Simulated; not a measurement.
# OH, r2SCAN: a self-consistent calculation at fixed positions

Program: an electronic-structure code (development build), plane waves with its own PAW datasets. The system is an isolated atom, molecule or cluster in a periodic box.

## Input

Lengths are in Å, energies in eV and positions fractional. Keys for the starting density, mixing and convergence are left out.

```yaml
crystal:
  lattice:
    - [9.066522, 0.0, 0.0]
    - [0.0, 9.292184, 0.0]
    - [0.0, 0.0, 8.291412]
  atoms:
    - { symbol: O, position: [0.469809243, 0.543790603, 0.493588364], spin: 1.0 }
    - { symbol: H, position: [0.530190757, 0.456209397, 0.506411636] }
kpoints:
  mp_grid: { grid: [1, 1, 1], shift: [0.0, 0.0, 0.0] }
magnetization:
  spin_polarized: true
scf:
  occupations: { method: gaussian, width: 0.0129 }
hamiltonian:
  pseudopotentials: { kind: paw }
  xc: r2scan
basis:
  ecutwfc: 500
```

## Result

- Free energy: -581.4702 eV per cell, -290.7351 eV per atom (its zero depends on the PAW datasets)
- Energy extrapolated to zero smearing: -581.4702 eV per cell
- Valence electrons: 7
- k-points at the start of the run: 1
- Spin: collinear
- Total spin moment of the cell: about 1.0 μB

Electrons near each atom are the smooth valence density's integral over a sphere (radii in Å: O 0.95, H 0.66). The spheres may overlap, only waves up to 11 Å⁻¹ are summed, and the values aren't ionic charges. The spin moments are the program's own, from other spheres that don't overlap.

| Atom | Electrons | Spin moment, μB |
|---|---|---|
| O 1 | 5.49 | 0.34 |
| H 2 | 1.01 | -0.01 |

Long-wave Fourier components of the smooth valence density, as its integral over the cell times exp(-iG·r), in electrons:

| h k l | d, Å | Re | Im |
|---|---|---|---|
| 0 1 0 | 9.292 | -6.47 | 1.48 |
| 1 0 0 | 9.066 | -6.56 | -1.02 |
| 0 0 1 | 8.291 | -6.68 | -0.22 |
| 1 1 0 | 6.489 | 6.36 | -0.44 |
| 1 -1 0 | 6.489 | 5.77 | 2.34 |
| 0 1 1 | 6.187 | 6.25 | -1.22 |
| 0 1 -1 | 6.187 | 6.09 | -1.61 |
| 1 0 1 | 6.119 | 6.23 | 1.19 |
| 1 0 -1 | 6.119 | 6.30 | 0.77 |
| 1 1 1 | 5.110 | -6.13 | 0.23 |
| 1 1 -1 | 5.110 | -6.03 | 0.62 |
| 1 -1 1 | 5.110 | -5.40 | -2.42 |
| 1 -1 -1 | 5.110 | -5.62 | -2.06 |
| 0 2 0 | 4.646 | 5.08 | -2.52 |

This state isn't known to be the ground state.
